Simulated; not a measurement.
# La2Al6, PBE: a self-consistent calculation at fixed positions

Program: an electronic-structure code (development build), plane waves with its own PAW datasets. The cell is a known structure type with other elements put in, then strained and with its atoms displaced. It was generated, and needn't be a real material.

## Input

Lengths are in Å, energies in eV and positions fractional. Keys for the starting density, mixing and convergence are left out.

```yaml
crystal:
  lattice:
    - [2.131129, 3.66967, 0.013319]
    - [-2.157261, 3.684758, 0.013159]
    - [0.000437, 0.041668, 11.692285]
  atoms:
    - { symbol: La, position: [0.984187, 0.962541, 0.199846] }
    - { symbol: La, position: [0.014366, 0.00696, 0.788629] }
    - { symbol: Al, position: [0.380916, 0.346112, 0.989508] }
    - { symbol: Al, position: [0.612357, 0.719379, 0.99514] }
    - { symbol: Al, position: [0.257972, 0.379914, 0.355699] }
    - { symbol: Al, position: [0.646918, 0.663847, 0.641803] }
    - { symbol: Al, position: [0.309709, 0.376379, 0.588869] }
    - { symbol: Al, position: [0.655905, 0.641454, 0.408312] }
kpoints:
  mp_grid: { grid: [5, 5, 2], shift: [0.5, 0.0, 0.5] }
magnetization:
  spin_polarized: false
scf:
  occupations: { method: fermi_dirac, width: 0.0131 }
  lower_state_search: "off"
hamiltonian:
  pseudopotentials: { kind: paw }
  xc: pbe
basis:
  ecutwfc: 420
```

## Result

- Free energy: -15725.3075 eV per cell, -1965.6634 eV per atom (its zero depends on the PAW datasets)
- Energy extrapolated to zero smearing: -15725.3058 eV per cell
- Valence electrons: 40
- k-points at the start of the run: 25
- Spin: not polarised

Electrons near each atom are the smooth valence density's integral over a sphere (radii in Å: La 1.40, Al 1.40). The spheres may overlap, only waves up to 11 Å⁻¹ are summed, and the values aren't ionic charges.

| Atom | Electrons |
|---|---|
| La 1 | 8.24 |
| La 2 | 8.26 |
| Al 3 | 2.29 |
| Al 4 | 2.30 |
| Al 5 | 2.36 |
| Al 6 | 2.37 |
| Al 7 | 2.16 |
| Al 8 | 2.16 |

Long-wave Fourier components of the smooth valence density, as its integral over the cell times exp(-iG·r), in electrons:

| h k l | d, Å | Re | Im |
|---|---|---|---|
| 0 0 1 | 11.692 | 3.07 | 0.41 |
| 0 0 2 | 5.846 | -9.01 | -0.60 |
| 0 0 3 | 3.897 | -3.67 | -0.54 |
| 0 1 0 | 3.716 | 7.22 | 1.50 |
| 1 0 0 | 3.693 | 7.58 | -0.32 |
| 1 1 0 | 3.677 | 8.09 | 0.98 |
| 0 1 1 | 3.545 | 4.75 | 0.65 |
| 0 1 -1 | 3.538 | 2.88 | -0.07 |
| 1 0 1 | 3.525 | 2.83 | -0.08 |
| 1 0 -1 | 3.518 | 1.91 | 0.52 |
| 1 1 1 | 3.515 | 5.76 | 1.06 |
| 1 1 -1 | 3.501 | 0.61 | 0.10 |
| 0 1 2 | 3.141 | -6.88 | -1.15 |
| 0 1 -2 | 3.131 | -8.40 | 0.06 |

This state isn't known to be the ground state.
